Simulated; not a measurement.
# GdF3K, PBE +U with spin-orbit coupling: a self-consistent calculation at fixed positions

Program: an electronic-structure code (development build), plane waves with its own PAW datasets. The cell is a known structure type with other elements put in, then strained and with its atoms displaced. It was generated, and needn't be a real material.

## Input

Lengths are in Å, energies in eV and positions fractional. Keys for the starting density, mixing and convergence are left out.

```yaml
crystal:
  lattice:
    - [4.536531, 0.00359, -0.001206]
    - [0.00359, 4.541827, -0.001313]
    - [-0.001206, -0.001313, 4.514179]
  atoms:
    - { symbol: Gd, position: [0.492463, 0.50683, 0.50501], spin: 7, spin_axis: [1.0, 0.00079, -0.00027] }
    - { symbol: F, position: [0.003856, 0.512625, 0.504944] }
    - { symbol: F, position: [0.50039, 0.00174, 0.506694] }
    - { symbol: F, position: [0.498712, 0.499931, 0.003957] }
    - { symbol: K, position: [0.987983, 0.014499, 0.99134] }
kpoints:
  mp_grid: { grid: [4, 4, 4], shift: [0.0, 0.0, 0.0] }
magnetization:
  noncollinear: true
  spin_orbit: true
scf:
  occupations: { method: gaussian, width: 0.0227 }
hamiltonian:
  pseudopotentials: { kind: paw_fr }
  xc: pbe
  hubbard:
    projectors: all-electron-ortho-atomic
    sites: [{ species: Gd, l: f, u_eff: 3.33 }]
basis:
  ecutwfc: 420
```

## Result

- Free energy: -13311.8942 eV per cell, -2662.3788 eV per atom (its zero depends on the PAW datasets)
- Energy extrapolated to zero smearing: -13311.8927 eV per cell
- Valence electrons: 48
- k-points at the start of the run: 64
- Spin: spinor wavefunctions
- Total spin moment of the cell: about (4.9, -0.6, 4.3) μB

Electrons near each atom are the smooth valence density's integral over a sphere (radii in Å: Gd 1.40, F 0.96, K 1.40). The spheres may overlap, only waves up to 11 Å⁻¹ are summed, and the values aren't ionic charges. The spin moments are the program's own, under a smooth weight round each atom that overlaps its neighbours', so an atom can show some of a neighbour's spin and they needn't add up to the total.

| Atom | Electrons | Spin moment (x, y, z), μB |
|---|---|---|
| Gd 1 | 15.88 | 4.70, -0.62, 4.09 |
| F 2 | 6.73 | 0.09, -0.01, 0.08 |
| F 3 | 6.72 | 0.09, -0.01, 0.08 |
| F 4 | 6.73 | 0.09, -0.01, 0.08 |
| K 5 | 7.83 | 0.00, 0.00, 0.00 |

Eigenvalues of the Hubbard occupation matrices (spin and orbital together):

- Gd 1 4f: 0.00 0.00 0.00 0.01 0.01 0.01 0.38 1.00 1.00 1.00 1.00 1.00 1.00 1.00

Long-wave Fourier components of the smooth valence density, as its integral over the cell times exp(-iG·r), in electrons:

| h k l | d, Å | Re | Im |
|---|---|---|---|
| 0 1 0 | 4.542 | -13.3 | 0.41 |
| 1 0 0 | 4.537 | -13.3 | -0.34 |
| 0 0 1 | 4.514 | -13.3 | 1.09 |
| 1 1 0 | 3.212 | 10.8 | 0.68 |
| 1 -1 0 | 3.207 | 10.6 | 1.57 |
| 0 1 -1 | 3.203 | 10.6 | -1.49 |
| 0 1 1 | 3.201 | 10.6 | -1.21 |
| 1 0 -1 | 3.201 | 10.7 | 0.99 |
| 1 0 1 | 3.199 | 10.7 | 1.02 |
| 1 1 -1 | 2.618 | 10.2 | -0.70 |
| 1 1 1 | 2.616 | 10.2 | -0.62 |
| 1 -1 1 | 2.615 | 10.2 | 0.28 |
| 1 -1 -1 | 2.614 | 10.3 | 0.21 |
| 0 2 0 | 2.271 | 25.1 | -2.15 |

This state isn't known to be the ground state.
